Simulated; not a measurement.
# C4H6, r2SCAN: a self-consistent calculation at fixed positions

Program: an electronic-structure code (development build), plane waves with its own PAW datasets. The system is an isolated atom, molecule or cluster in a periodic box.

## Input

Lengths are in Å, energies in eV and positions fractional. Keys for the starting density, mixing and convergence are left out.

```yaml
crystal:
  lattice:
    - [14.876632, 0.0, 0.0]
    - [0.0, 10.692424, 0.0]
    - [0.0, 0.0, 13.581442]
  atoms:
    - { symbol: C, position: [0.59898699, 0.467020343, 0.429915025] }
    - { symbol: C, position: [0.549673036, 0.482035498, 0.507480619] }
    - { symbol: C, position: [0.448798244, 0.488798658, 0.494513523] }
    - { symbol: C, position: [0.396090794, 0.525716263, 0.571938667] }
    - { symbol: H, position: [0.672373304, 0.455835089, 0.437788513] }
    - { symbol: H, position: [0.568992449, 0.462723333, 0.358870725] }
    - { symbol: H, position: [0.581357041, 0.482509399, 0.577652005] }
    - { symbol: H, position: [0.416310562, 0.4708233, 0.424847257] }
    - { symbol: H, position: [0.327626696, 0.531727351, 0.5656561] }
    - { symbol: H, position: [0.42993841, 0.544164911, 0.641129275] }
kpoints:
  mp_grid: { grid: [1, 1, 1], shift: [0.0, 0.0, 0.0] }
magnetization:
  spin_polarized: false
scf:
  occupations: { method: fixed }
  lower_state_search: "off"
hamiltonian:
  pseudopotentials: { kind: paw }
  xc: r2scan
basis:
  ecutwfc: 500
```

## Result

- Free energy: -1101.5523 eV per cell, -110.1552 eV per atom (its zero depends on the PAW datasets)
- Valence electrons: 22
- k-points at the start of the run: 1
- Spin: not polarised

Electrons near each atom are the smooth valence density's integral over a sphere (radii in Å: C 1.06, H 0.66). The spheres may overlap, only waves up to 11 Å⁻¹ are summed, and the values aren't ionic charges.

| Atom | Electrons |
|---|---|
| C 1 | 4.68 |
| C 2 | 4.73 |
| C 3 | 4.54 |
| C 4 | 4.58 |
| H 5 | 0.86 |
| H 6 | 0.91 |
| H 7 | 0.91 |
| H 8 | 0.89 |
| H 9 | 0.96 |
| H 10 | 0.88 |

Long-wave Fourier components of the smooth valence density, as its integral over the cell times exp(-iG·r), in electrons:

| h k l | d, Å | Re | Im |
|---|---|---|---|
| 1 0 0 | 14.877 | -18.2 | -0.16 |
| 0 0 1 | 13.581 | -19.6 | 0.12 |
| 0 1 0 | 10.692 | -20.7 | -1.17 |
| 1 0 1 | 10.030 | 19.0 | 0.05 |
| 1 0 -1 | 10.030 | 13.5 | 0.20 |
| 1 1 0 | 8.682 | 18.5 | 1.20 |
| 1 -1 0 | 8.682 | 15.7 | -0.86 |
| 0 1 1 | 8.401 | 17.4 | 0.98 |
| 0 1 -1 | 8.401 | 19.6 | 1.24 |
| 2 0 0 | 7.438 | 9.18 | 0.16 |
| 1 1 1 | 7.315 | -18.2 | -1.02 |
| 1 1 -1 | 7.315 | -14.8 | -1.22 |
| 1 -1 1 | 7.315 | -17.5 | 0.89 |
| 1 -1 -1 | 7.315 | -10.7 | 0.78 |

This state isn't known to be the ground state.
